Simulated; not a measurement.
# Mg2Mn4F8, a composed functional: a self-consistent calculation at fixed positions

Program: an electronic-structure code (development build), plane waves with its own PAW datasets. The cell is a known structure type with other elements put in, at an estimated volume. It was generated, and needn't be a real material.

## Input

Lengths are in Å, energies in eV and positions fractional. Keys for the starting density, mixing and convergence are left out.

```yaml
crystal:
  lattice:
    - [0.0, 5.93271953, 0.0]
    - [5.93271953, 0.0, 0.0]
    - [2.96635977, 2.96635977, -4.80874601]
  atoms:
    - { symbol: Mg, position: [0.0, 0.0, 0.0] }
    - { symbol: Mg, position: [0.75, 0.25, 0.5] }
    - { symbol: Mn, position: [0.875, 0.625, 0.75] }
    - { symbol: Mn, position: [0.375, 0.625, 0.25] }
    - { symbol: Mn, position: [0.375, 0.625, 0.75] }
    - { symbol: Mn, position: [0.375, 0.125, 0.25] }
    - { symbol: F, position: [0.624, 0.377, 0.246] }
    - { symbol: F, position: [0.127, 0.38, 0.746] }
    - { symbol: F, position: [0.13, 0.377, 0.246] }
    - { symbol: F, position: [0.127, 0.874, 0.746] }
    - { symbol: F, position: [0.126, 0.873, 0.254] }
    - { symbol: F, position: [0.623, 0.376, 0.754] }
    - { symbol: F, position: [0.62, 0.873, 0.254] }
    - { symbol: F, position: [0.623, 0.87, 0.754] }
kpoints:
  mp_grid: { grid: [4, 4, 4], shift: [0.0, 0.0, 0.5] }
magnetization:
  spin_polarized: false
scf:
  occupations: { method: gaussian, width: 0.0215 }
  lower_state_search: "off"
hamiltonian:
  pseudopotentials: { kind: paw }
  xc: { exchange: { rpbe: 0.15, rpw86: 0.85 }, correlation: lda }
basis:
  ecutwfc: 420
```

## Result

- Free energy: -26265.6694 eV per cell, -1876.1192 eV per atom (its zero depends on the PAW datasets)
- Energy extrapolated to zero smearing: -26265.6654 eV per cell
- Valence electrons: 136
- k-points at the start of the run: 11
- Spin: not polarised

Electrons near each atom are the smooth valence density's integral over a sphere (radii in Å: Mg 1.40, Mn 1.40, F 0.96). The spheres may overlap, only waves up to 11 Å⁻¹ are summed, and the values aren't ionic charges.

| Atom | Electrons |
|---|---|
| Mg 1 | 9.73 |
| Mg 2 | 9.73 |
| Mn 3 | 14.45 |
| Mn 4 | 14.45 |
| Mn 5 | 14.45 |
| Mn 6 | 14.45 |
| F 7 | 6.78 |
| F 8 | 6.78 |
| F 9 | 6.78 |
| F 10 | 6.78 |
| F 11 | 6.78 |
| F 12 | 6.78 |
| F 13 | 6.78 |
| F 14 | 6.78 |

Long-wave Fourier components of the smooth valence density, as its integral over the cell times exp(-iG·r), in electrons:

| h k l | d, Å | Re | Im |
|---|---|---|---|
| 0 1 1 | 5.049 | -10.5 | -10.5 |
| 1 0 1 | 5.049 | -10.5 | 10.5 |
| 0 1 0 | 5.049 | -10.5 | 10.5 |
| 1 0 0 | 5.049 | -10.5 | -10.5 |
| 1 1 0 | 3.161 | 14.4 | 0.00 |
| 1 1 2 | 3.161 | 14.4 | 0.00 |
| 1 -1 1 | 3.161 | 14.4 | 0.00 |
| 1 -1 -1 | 3.161 | 14.4 | 0.00 |
| 0 2 1 | 2.966 | 14.1 | 0.00 |
| 2 0 1 | 2.966 | 14.1 | 0.00 |
| 0 1 2 | 2.820 | 20.9 | -20.9 |
| 0 1 -1 | 2.820 | 20.9 | 20.9 |
| 1 0 2 | 2.820 | 20.9 | 20.9 |
| 1 0 -1 | 2.820 | 20.9 | -20.9 |

This state isn't known to be the ground state.
